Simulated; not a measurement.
# Hg2P2S6, a composed functional: a self-consistent calculation at fixed positions

Program: an electronic-structure code (development build), plane waves with its own PAW datasets. The cell is a known structure type with other elements put in, at an estimated volume, with no exact symmetry. It was generated, and needn't be a real material.

## Input

Lengths are in Å, energies in eV and positions fractional. Keys for the starting density, mixing and convergence are left out.

```yaml
crystal:
  lattice:
    - [3.11407296, 5.3315227, -0.00064366]
    - [-3.06901862, 5.30551135, -0.02273306]
    - [-3.06097984, 1.7457424, 6.53151164]
  atoms:
    - { symbol: Hg, position: [0.31968, 0.343029, 0.988754] }
    - { symbol: Hg, position: [0.668867, 0.656357, 0.007489] }
    - { symbol: P, position: [0.062185, 0.888058, 0.165578] }
    - { symbol: P, position: [0.935008, 0.120012, 0.821231] }
    - { symbol: S, position: [0.755101, 0.138062, 0.259412] }
    - { symbol: S, position: [0.088932, 0.507604, 0.260405] }
    - { symbol: S, position: [0.401082, 0.837008, 0.255776] }
    - { symbol: S, position: [0.234397, 0.863764, 0.746973] }
    - { symbol: S, position: [0.903062, 0.49291, 0.740368] }
    - { symbol: S, position: [0.607188, 0.160084, 0.740639] }
kpoints:
  mp_grid: { grid: [4, 4, 3], shift: [0.0, 0.5, 0.0] }
magnetization:
  spin_polarized: false
scf:
  occupations: { method: fermi_dirac }
  lower_state_search: "off"
hamiltonian:
  pseudopotentials: { kind: paw }
  xc: { exchange: rpbe, correlation: lda }
basis:
  ecutwfc: 420
```

## Result

- Free energy: -34927.8411 eV per cell, -3492.7841 eV per atom (its zero depends on the PAW datasets)
- Energy extrapolated to zero smearing: -34927.8410 eV per cell
- Valence electrons: 86
- k-points at the start of the run: 24
- Spin: not polarised

Electrons near each atom are the smooth valence density's integral over a sphere (radii in Å: Hg 1.40, P 1.39, S 1.32). The spheres may overlap, only waves up to 11 Å⁻¹ are summed, and the values aren't ionic charges.

| Atom | Electrons |
|---|---|
| Hg 1 | 18.56 |
| Hg 2 | 18.57 |
| P 3 | 5.39 |
| P 4 | 5.68 |
| S 5 | 5.41 |
| S 6 | 5.45 |
| S 7 | 5.50 |
| S 8 | 5.53 |
| S 9 | 5.52 |
| S 10 | 5.55 |

Long-wave Fourier components of the smooth valence density, as the integral over the cell of the density times exp(-iG·r), in electrons:

| h k l | d, Å | Re | Im |
|---|---|---|---|
| 0 0 1 | 6.546 | 37.7 | 0.56 |
| 1 0 0 | 5.181 | -8.07 | -0.09 |
| 1 1 0 | 5.139 | -9.14 | -0.70 |
| 0 1 1 | 5.129 | -9.13 | 0.21 |
| 1 0 -1 | 4.700 | -10.4 | -1.10 |
| 0 1 0 | 4.698 | -11.7 | -0.14 |
| 1 1 1 | 4.668 | -11.0 | -0.54 |
| 1 0 1 | 3.629 | -12.2 | -0.46 |
| 1 1 -1 | 3.615 | -12.9 | -0.88 |
| 0 1 2 | 3.595 | -13.6 | -0.25 |
| 0 0 2 | 3.273 | 6.53 | 0.58 |
| 0 1 -1 | 3.174 | -17.3 | 0.25 |
| 1 0 -2 | 3.163 | -16.1 | -0.52 |
| 1 1 2 | 3.153 | -16.9 | -0.85 |

This state isn't known to be the ground state.
